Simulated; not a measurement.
# Bi4Pr2Au2, PBE: a self-consistent calculation at fixed positions

Program: an electronic-structure code (development build), plane waves with its own PAW datasets. The cell is strained, with displaced atoms. It was generated, and needn't be a real material.

## Input

Lengths are in Å, energies in eV and positions fractional. Keys for the starting density, mixing and convergence are left out.

```yaml
crystal:
  lattice:
    - [4.687965, 0.012803, 0.0412]
    - [0.012803, 4.645731, -0.064782]
    - [0.087938, -0.138273, 9.871998]
  atoms:
    - { symbol: Bi, position: [0.198367, 0.292901, 0.811079] }
    - { symbol: Bi, position: [0.780664, 0.756228, 0.177611] }
    - { symbol: Pr, position: [0.787851, 0.676133, 0.742136] }
    - { symbol: Pr, position: [0.262587, 0.263591, 0.24637] }
    - { symbol: Bi, position: [0.737329, 0.275669, 0.513896] }
    - { symbol: Bi, position: [0.296274, 0.787956, 0.543439] }
    - { symbol: Au, position: [0.728074, 0.269085, 0.003861] }
    - { symbol: Au, position: [0.252693, 0.689911, 0.974264] }
kpoints:
  mp_grid: { grid: [4, 4, 2], shift: [0.5, 0.0, 0.0] }
magnetization:
  spin_polarized: true
scf:
  occupations: { method: fermi_dirac, width: 0.1131 }
hamiltonian:
  pseudopotentials: { kind: paw }
  xc: pbe
basis:
  ecutwfc: 420
```

## Result

- Free energy: -89756.0038 eV per cell, -11219.5005 eV per atom (its zero depends on the PAW datasets)
- Energy extrapolated to zero smearing: -89755.7672 eV per cell
- Valence electrons: 124
- k-points at the start of the run: 16
- Spin: collinear
- Total spin moment of the cell: about 0.3 μB

Electrons near each atom are the smooth valence density's integral over a sphere (radii in Å: Bi 1.40, Pr 1.40, Au 1.40). The spheres may overlap, only waves up to 11 Å⁻¹ are summed, and the values aren't ionic charges. The spin moments are the program's own, from other spheres that don't overlap.

| Atom | Electrons | Spin moment, μB |
|---|---|---|
| Bi 1 | 13.15 | 0.01 |
| Bi 2 | 12.91 | -0.01 |
| Pr 3 | 10.66 | -1.99 |
| Pr 4 | 10.40 | 2.27 |
| Bi 5 | 12.95 | -0.01 |
| Bi 6 | 12.93 | -0.01 |
| Au 7 | 17.86 | 0.00 |
| Au 8 | 17.98 | 0.00 |

Long-wave Fourier components of the smooth valence density, as its integral over the cell times exp(-iG·r), in electrons:

| h k l | d, Å | Re | Im |
|---|---|---|---|
| 0 0 1 | 9.868 | 19.6 | 7.89 |
| 0 0 2 | 4.934 | 18.2 | -6.18 |
| 1 0 0 | 4.687 | 0.65 | 0.56 |
| 0 1 0 | 4.644 | -14.0 | -1.59 |
| 1 0 1 | 4.263 | 10.6 | 2.56 |
| 0 1 -1 | 4.248 | -7.61 | 5.98 |
| 1 0 -1 | 4.205 | -3.56 | -3.51 |
| 0 1 1 | 4.157 | -9.32 | -6.63 |
| 0 1 -2 | 3.430 | -12.5 | 2.56 |
| 1 0 2 | 3.429 | 6.02 | 4.90 |
| 1 0 -2 | 3.369 | -23.8 | 0.91 |
| 0 1 2 | 3.336 | 10.9 | -5.04 |
| 1 1 0 | 3.309 | 11.1 | 0.70 |
| 1 -1 0 | 3.289 | -14.2 | -0.57 |

This state isn't known to be the ground state. An open f shell has many self-consistent states, and a run often ends in a higher one.
